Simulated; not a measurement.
# NdMn2Si2, a composed functional: a self-consistent calculation at fixed positions

Program: an electronic-structure code (development build), plane waves with its own PAW datasets. The cell matches entry 1008546 of the Crystallography Open Database, at 1.028 times its volume per atom.

## Input

Lengths are in Å, energies in eV and positions fractional. Keys for the starting density, mixing and convergence are left out.

```yaml
crystal:
  lattice:
    - [-2.01774996, 2.01774996, 5.30429017]
    - [2.01774996, -2.01774996, 5.30429017]
    - [2.01774996, 2.01774996, -5.30429017]
  atoms:
    - { symbol: Nd, position: [0.0, 0.0, 0.0] }
    - { symbol: Mn, position: [0.75, 0.25, 0.5] }
    - { symbol: Mn, position: [0.25, 0.75, 0.5] }
    - { symbol: Si, position: [0.3806, 0.3806, 0.0] }
    - { symbol: Si, position: [0.6194, 0.6194, 0.0] }
kpoints:
  mp_grid: { grid: [5, 5, 6], shift: [0.5, 0.5, 0.0] }
magnetization:
  spin_polarized: false
scf:
  occupations: { method: methfessel_paxton, width: 0.0181 }
  lower_state_search: "off"
hamiltonian:
  pseudopotentials: { kind: paw }
  xc: { exchange: rpbe, correlation: pbe }
basis:
  ecutwfc: 420
```

## Result

- Free energy: -16426.0119 eV per cell, -3285.2024 eV per atom (its zero depends on the PAW datasets)
- Energy extrapolated to zero smearing: -16426.0119 eV per cell
- Valence electrons: 52
- k-points at the start of the run: 48
- Spin: not polarised

Electrons near each atom are the smooth valence density's integral over a sphere (radii in Å: Nd 1.40, Mn 1.40, Si 1.40). The spheres may overlap, only waves up to 11 Å⁻¹ are summed, and the values aren't ionic charges.

| Atom | Electrons |
|---|---|
| Nd 1 | 11.51 |
| Mn 2 | 14.59 |
| Mn 3 | 14.59 |
| Si 4 | 3.60 |
| Si 5 | 3.60 |

Long-wave Fourier components of the smooth valence density, as its integral over the cell times exp(-iG·r), in electrons:

| h k l | d, Å | Re | Im |
|---|---|---|---|
| 1 1 -1 | 5.304 | -15.4 | 0.00 |
| 0 1 0 | 3.772 | 5.74 | 0.00 |
| 0 1 -1 | 3.772 | 5.74 | 0.00 |
| 1 0 0 | 3.772 | 5.74 | 0.00 |
| 1 0 -1 | 3.772 | 5.74 | 0.00 |
| 0 0 1 | 2.853 | -12.2 | 0.00 |
| 1 -1 0 | 2.853 | -12.2 | 0.00 |
| 1 2 -2 | 2.660 | 6.40 | 0.00 |
| 1 2 -1 | 2.660 | 6.40 | 0.00 |
| 2 1 -2 | 2.660 | 6.40 | 0.00 |
| 2 1 -1 | 2.660 | 6.40 | 0.00 |
| 2 2 -2 | 2.652 | 23.0 | 0.00 |
| 2 0 -1 | 2.513 | 23.3 | 0.00 |
| 0 2 -1 | 2.513 | 23.3 | 0.00 |

This state isn't known to be the ground state.
